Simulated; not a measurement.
# F4Ni2, LDA +U: a self-consistent calculation at fixed positions

Program: an electronic-structure code (development build), plane waves with its own PAW datasets. The cell matches entry 2100984 of the Crystallography Open Database, at 1.034 times its volume per atom.

## Input

Lengths are in Å, energies in eV and positions fractional. Keys for the starting density, mixing and convergence are left out.

```yaml
crystal:
  lattice:
    - [4.701975, 0.0, 0.0]
    - [0.0, 4.701975, 0.0]
    - [0.0, 0.0, 3.118268]
  atoms:
    - { symbol: F, position: [0.30369, 0.30369, 0.0] }
    - { symbol: F, position: [0.19631, 0.80369, 0.5] }
    - { symbol: F, position: [0.69631, 0.69631, 0.0] }
    - { symbol: F, position: [0.80369, 0.19631, 0.5] }
    - { symbol: Ni, position: [0.0, 0.0, 0.0], spin: 2.0 }
    - { symbol: Ni, position: [0.5, 0.5, 0.5], spin: -2.0 }
kpoints:
  mp_grid: { grid: [4, 4, 6], shift: [0.5, 0.5, 0.0] }
magnetization:
  spin_polarized: true
scf:
  occupations: { method: fermi_dirac, width: 0.077 }
hamiltonian:
  pseudopotentials: { kind: paw }
  xc: lda
  hubbard:
    projectors: all-electron-ortho-atomic
    sites:
      - { species: Ni, l: d, u_eff: 6.23 }
      - { species: F, l: p, u_eff: 0.0 }
    v: [{ species: [Ni, F], l: [d, p], v: 0.38, r_cut: 2.423 }]
basis:
  ecutwfc: 420
```

## Result

- Free energy: -14718.1891 eV per cell, -2453.0315 eV per atom (its zero depends on the PAW datasets)
- Energy extrapolated to zero smearing: -14718.1891 eV per cell
- Valence electrons: 64
- k-points at the start of the run: 24
- Spin: collinear
- Total spin moment of the cell: about 0.0 μB

Electrons near each atom are the smooth valence density's integral over a sphere (radii in Å: F 0.96, Ni 1.38). The spheres may overlap, only waves up to 11 Å⁻¹ are summed, and the values aren't ionic charges. The spin moments are the program's own, from other spheres that don't overlap.

| Atom | Electrons | Spin moment, μB |
|---|---|---|
| F 1 | 6.70 | -0.03 |
| F 2 | 6.70 | 0.03 |
| F 3 | 6.70 | -0.03 |
| F 4 | 6.70 | 0.03 |
| Ni 5 | 17.52 | 1.72 |
| Ni 6 | 17.52 | -1.72 |

Long-wave Fourier components of the smooth valence density, as its integral over the cell times exp(-iG·r), in electrons:

| h k l | d, Å | Re | Im |
|---|---|---|---|
| 1 1 0 | 3.325 | 30.4 | 0.00 |
| 1 -1 0 | 3.325 | 30.4 | 0.00 |
| 0 1 1 | 2.599 | 18.3 | 0.00 |
| 0 1 -1 | 2.599 | 18.3 | 0.00 |
| 1 0 1 | 2.599 | 18.3 | 0.00 |
| 1 0 -1 | 2.599 | 18.3 | 0.00 |
| 0 2 0 | 2.351 | 9.12 | 0.00 |
| 2 0 0 | 2.351 | 9.12 | 0.00 |
| 1 1 1 | 2.275 | -16.0 | 0.00 |
| 1 1 -1 | 2.275 | -16.0 | 0.00 |
| 1 -1 1 | 2.275 | 16.0 | 0.00 |
| 1 -1 -1 | 2.275 | 16.0 | 0.00 |
| 1 2 0 | 2.103 | 9.85 | 0.00 |
| 1 -2 0 | 2.103 | -9.85 | 0.00 |

This state isn't known to be the ground state.
